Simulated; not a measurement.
# Tm2Cu2C3, PBE: a self-consistent calculation at fixed positions

Program: an electronic-structure code (development build), plane waves with its own PAW datasets. The cell is a known structure type with other elements put in, at an estimated volume. It was generated, and needn't be a real material.

## Input

Lengths are in Å, energies in eV and positions fractional. Keys for the starting density, mixing and convergence are left out.

```yaml
crystal:
  lattice:
    - [0.0, 3.22583349, 0.0]
    - [5.70225474, -1.61291624, 0.0]
    - [2.1704689, 0.0, -5.08613289]
  atoms:
    - { symbol: Tm, position: [0.39147, 0.78294, 0.81937], spin: 2.0 }
    - { symbol: Tm, position: [0.60853, 0.21706, 0.18063], spin: -2.0 }
    - { symbol: Cu, position: [0.15766, 0.31532, 0.6741], spin: 1.0 }
    - { symbol: Cu, position: [0.84234, 0.68468, 0.3259], spin: -1.0 }
    - { symbol: C, position: [0.2512, 0.5024, 0.268], spin: 0.0 }
    - { symbol: C, position: [0.7488, 0.4976, 0.732], spin: 0.0 }
    - { symbol: C, position: [0.0, 0.0, 0.0], spin: 0.0 }
kpoints:
  mp_grid: { grid: [6, 4, 4], shift: [0.0, 0.0, 0.0] }
magnetization:
  spin_polarized: true
scf:
  occupations: { method: tetrahedron }
hamiltonian:
  pseudopotentials: { kind: paw }
  xc: pbe
basis:
  ecutwfc: 420
```

## Result

- Free energy: -39822.9165 eV per cell, -5688.9881 eV per atom (its zero depends on the PAW datasets)
- Valence electrons: 96
- k-points at the start of the run: 52
- Spin: collinear
- Total spin moment of the cell: about 0.0 μB

Electrons near each atom are the smooth valence density's integral over a sphere (radii in Å: Tm 1.40, Cu 1.40, C 1.06). The spheres may overlap, only waves up to 11 Å⁻¹ are summed, and the values aren't ionic charges. The spin moments are the program's own, from other spheres that don't overlap.

| Atom | Electrons | Spin moment, μB |
|---|---|---|
| Tm 1 | 21.07 | 1.46 |
| Tm 2 | 21.07 | -1.46 |
| Cu 3 | 19.19 | 0.01 |
| Cu 4 | 19.19 | -0.01 |
| C 5 | 3.70 | 0.00 |
| C 6 | 3.70 | 0.00 |
| C 7 | 3.69 | 0.00 |

Long-wave Fourier components of the smooth valence density, as its integral over the cell times exp(-iG·r), in electrons:

| h k l | d, Å | Re | Im |
|---|---|---|---|
| 0 1 0 | 5.245 | -9.02 | 0.00 |
| 0 0 1 | 5.086 | 3.66 | 0.00 |
| 0 1 1 | 4.684 | 6.95 | 0.00 |
| 0 1 -1 | 3.094 | 15.6 | 0.00 |
| 1 0 0 | 3.083 | -6.23 | 0.00 |
| 1 -1 0 | 3.083 | -6.23 | 0.00 |
| 0 2 1 | 2.826 | -30.5 | 0.00 |
| 1 0 1 | 2.783 | 18.8 | 0.00 |
| 1 -1 -1 | 2.783 | 18.8 | 0.00 |
| 0 1 2 | 2.751 | -34.4 | 0.00 |
| 0 2 0 | 2.622 | -38.9 | 0.00 |
| 0 0 2 | 2.543 | -35.4 | 0.00 |
| 1 0 -1 | 2.511 | -45.9 | 0.00 |
| 1 -1 1 | 2.511 | -45.9 | 0.00 |

This state isn't known to be the ground state. An open f shell has many self-consistent states, and a run often ends in a higher one.
